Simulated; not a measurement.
# As2Ni2Bi2, r2SCAN: a self-consistent calculation at fixed positions

Program: an electronic-structure code (development build), plane waves with its own PAW datasets. The cell is a known structure type with other elements put in, at an estimated volume. It was generated, and needn't be a real material.

## Input

Lengths are in Å, energies in eV and positions fractional. Keys for the starting density, mixing and convergence are left out.

```yaml
crystal:
  lattice:
    - [4.395964, 0.0, 0.0]
    - [-2.197982, 3.807017, 0.0]
    - [0.0, 0.0, 7.645155]
  atoms:
    - { symbol: As, position: [0.0, 0.0, 0.0] }
    - { symbol: As, position: [0.0, 0.0, 0.5] }
    - { symbol: Ni, position: [0.3333, 0.6667, 0.25] }
    - { symbol: Ni, position: [0.6666, 0.3333, 0.75] }
    - { symbol: Bi, position: [0.3333, 0.6667, 0.75] }
    - { symbol: Bi, position: [0.6666, 0.3333, 0.25] }
kpoints:
  mp_grid: { grid: [5, 5, 3], shift: [0.0, 0.0, 0.0] }
magnetization:
  spin_polarized: false
scf:
  occupations: { method: fermi_dirac, width: 0.0439 }
  lower_state_search: "off"
hamiltonian:
  pseudopotentials: { kind: paw }
  xc: r2scan
basis:
  ecutwfc: 500
```

## Result

- Free energy: -46238.4537 eV per cell, -7706.4090 eV per atom (its zero depends on the PAW datasets)
- Energy extrapolated to zero smearing: -46238.4374 eV per cell
- Valence electrons: 96
- k-points at the start of the run: 18
- Spin: not polarised

Electrons near each atom are the smooth valence density's integral over a sphere (radii in Å: As 1.40, Ni 1.38, Bi 1.40). The spheres may overlap, only waves up to 11 Å⁻¹ are summed, and the values aren't ionic charges.

| Atom | Electrons |
|---|---|
| As 1 | 13.80 |
| As 2 | 13.80 |
| Ni 3 | 17.57 |
| Ni 4 | 17.57 |
| Bi 5 | 12.93 |
| Bi 6 | 12.93 |

Long-wave Fourier components of the smooth valence density, as its integral over the cell times exp(-iG·r), in electrons:

| h k l | d, Å | Re | Im |
|---|---|---|---|
| 0 0 2 | 3.823 | -26.7 | 0.00 |
| 0 1 0 | 3.807 | -1.85 | 0.00 |
| 1 0 0 | 3.807 | -1.86 | -0.01 |
| 1 -1 0 | 3.807 | -1.86 | -0.01 |
| 0 1 1 | 3.408 | 9.57 | 0.00 |
| 0 1 -1 | 3.408 | -9.57 | 0.00 |
| 1 0 1 | 3.408 | -9.57 | 0.00 |
| 1 0 -1 | 3.408 | 9.57 | 0.00 |
| 1 -1 1 | 3.408 | 9.57 | 0.00 |
| 1 -1 -1 | 3.408 | -9.57 | 0.00 |
| 0 1 2 | 2.697 | 38.5 | 0.00 |
| 0 1 -2 | 2.697 | 38.5 | 0.00 |
| 1 0 2 | 2.697 | 38.5 | 0.01 |
| 1 0 -2 | 2.697 | 38.5 | 0.01 |

This state isn't known to be the ground state.
